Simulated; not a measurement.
# Se4I4As4, r2SCAN: a self-consistent calculation at fixed positions

Program: an electronic-structure code (development build), plane waves with its own PAW datasets. The cell is strained, with displaced atoms. It was generated, and needn't be a real material.

## Input

Lengths are in Å, energies in eV and positions fractional. Keys for the starting density, mixing and convergence are left out.

```yaml
crystal:
  lattice:
    - [8.811473, 0.123196, -0.072627]
    - [0.058386, 4.325514, -0.082591]
    - [-0.73782, -0.201482, 9.870088]
  atoms:
    - { symbol: Se, position: [0.100339, 0.025349, 0.185114] }
    - { symbol: Se, position: [0.410059, 0.543606, 0.320827] }
    - { symbol: Se, position: [0.897671, 0.987409, 0.815769] }
    - { symbol: Se, position: [0.592148, 0.45061, 0.695809] }
    - { symbol: I, position: [0.268161, 0.49445, 0.916563] }
    - { symbol: I, position: [0.209047, 0.008511, 0.573723] }
    - { symbol: I, position: [0.731205, 0.523852, 0.079198] }
    - { symbol: I, position: [0.780707, 0.005202, 0.418414] }
    - { symbol: As, position: [0.356169, 0.143112, 0.142928] }
    - { symbol: As, position: [0.143915, 0.649265, 0.35748] }
    - { symbol: As, position: [0.633771, 0.846062, 0.861302] }
    - { symbol: As, position: [0.855, 0.356905, 0.633529] }
kpoints:
  mp_grid: { grid: [2, 4, 2], shift: [0.0, 0.5, 0.0] }
magnetization:
  spin_polarized: false
scf:
  occupations: { method: fermi_dirac, width: 0.0313 }
  lower_state_search: "off"
hamiltonian:
  pseudopotentials: { kind: paw }
  xc: r2scan
basis:
  ecutwfc: 500
```

## Result

- Free energy: -71484.7708 eV per cell, -5957.0642 eV per atom (its zero depends on the PAW datasets)
- Energy extrapolated to zero smearing: -71484.7708 eV per cell
- Valence electrons: 192
- k-points at the start of the run: 8
- Spin: not polarised

Electrons near each atom are the smooth valence density's integral over a sphere (radii in Å: Se 1.40, I 1.40, As 1.40). The spheres may overlap, only waves up to 11 Å⁻¹ are summed, and the values aren't ionic charges.

| Atom | Electrons |
|---|---|
| Se 1 | 15.04 |
| Se 2 | 14.98 |
| Se 3 | 14.95 |
| Se 4 | 15.05 |
| I 5 | 15.02 |
| I 6 | 15.07 |
| I 7 | 15.06 |
| I 8 | 15.08 |
| As 9 | 13.83 |
| As 10 | 13.91 |
| As 11 | 13.89 |
| As 12 | 13.86 |

Long-wave Fourier components of the smooth valence density, as its integral over the cell times exp(-iG·r), in electrons:

| h k l | d, Å | Re | Im |
|---|---|---|---|
| 0 0 1 | 9.858 | -0.17 | -0.49 |
| 1 0 0 | 8.780 | 1.51 | 0.05 |
| 1 0 -1 | 6.841 | 22.5 | 1.47 |
| 1 0 1 | 6.305 | -45.9 | -0.42 |
| 0 0 2 | 4.929 | -16.9 | 3.16 |
| 1 0 -2 | 4.457 | 3.16 | 2.99 |
| 2 0 0 | 4.390 | -39.9 | -1.95 |
| 0 1 0 | 4.322 | 0.74 | -0.34 |
| 1 0 2 | 4.155 | 3.64 | -2.74 |
| 2 0 -1 | 4.138 | -3.12 | -1.87 |
| 0 1 -1 | 4.015 | -11.1 | 4.13 |
| 1 1 0 | 3.916 | 30.9 | -2.03 |
| 0 1 1 | 3.904 | -1.29 | 0.52 |
| 2 0 1 | 3.893 | 0.40 | 0.73 |

This state isn't known to be the ground state.
